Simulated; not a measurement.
# SnMn3N, HSE06: a self-consistent calculation at fixed positions

Program: an electronic-structure code (development build), plane waves with its own PAW datasets. The cell is strained, with displaced atoms. It was generated, and needn't be a real material.

## Input

Lengths are in Å, energies in eV and positions fractional. Keys for the starting density, mixing and convergence are left out.

```yaml
crystal:
  lattice:
    - [4.058264, 0.020363, -0.019834]
    - [0.020363, 4.069072, -0.015051]
    - [-0.019834, -0.015051, 4.032218]
  atoms:
    - { symbol: Sn, position: [0.008166, 0.018853, 0.004784] }
    - { symbol: Mn, position: [0.940543, 0.476588, 0.484789], spin: 4.5 }
    - { symbol: Mn, position: [0.580761, 0.999181, 0.457754], spin: -4.5 }
    - { symbol: Mn, position: [0.425601, 0.4695, 0.035043], spin: 4.5 }
    - { symbol: "N", position: [0.468261, 0.503836, 0.462848] }
kpoints:
  mp_grid: { grid: [5, 5, 5], shift: [0, 0, 0] }
magnetization:
  spin_polarized: true
scf:
  occupations: { method: fermi_dirac }
hamiltonian:
  pseudopotentials: { kind: paw }
  xc: hse06
basis:
  ecutwfc: 420
```

## Result

- Free energy: -18105.5649 eV per cell, -3621.1130 eV per atom (its zero depends on the PAW datasets)
- Energy extrapolated to zero smearing: -18105.5426 eV per cell
- Valence electrons: 64
- k-points at the start of the run: 63
- Spin: collinear
- Total spin moment of the cell: about 3.7 μB

Electrons near each atom are the smooth valence density's integral over a sphere (radii in Å: Sn 1.40, Mn 1.40, N 1.02). The spheres may overlap, only waves up to 11 Å⁻¹ are summed, and the values aren't ionic charges. The spin moments are the program's own, from other spheres that don't overlap.

| Atom | Electrons | Spin moment, μB |
|---|---|---|
| Sn 1 | 12.66 | -0.03 |
| Mn 2 | 14.77 | 3.37 |
| Mn 3 | 14.71 | -3.51 |
| Mn 4 | 15.07 | 2.99 |
| N 5 | 5.19 | -0.03 |

Long-wave Fourier components of the smooth valence density, as its integral over the cell times exp(-iG·r), in electrons:

| h k l | d, Å | Re | Im |
|---|---|---|---|
| 0 1 0 | 4.069 | -5.56 | -5.13 |
| 1 0 0 | 4.058 | -3.86 | 3.52 |
| 0 0 1 | 4.032 | -5.62 | -8.21 |
| 1 1 0 | 2.888 | 1.42 | 5.35 |
| 0 1 -1 | 2.875 | 2.12 | -2.49 |
| 1 0 -1 | 2.874 | 0.87 | -16.6 |
| 1 -1 0 | 2.859 | 2.15 | 6.75 |
| 0 1 1 | 2.853 | 0.95 | -0.46 |
| 1 0 1 | 2.846 | 1.82 | -8.71 |
| 1 1 -1 | 2.361 | 23.4 | 3.57 |
| 1 1 1 | 2.334 | 27.0 | 4.35 |
| 1 -1 -1 | 2.334 | 26.0 | -0.18 |
| 1 -1 1 | 2.330 | 29.2 | 0.13 |
| 0 2 0 | 2.034 | 29.3 | 3.79 |

This state isn't known to be the ground state.
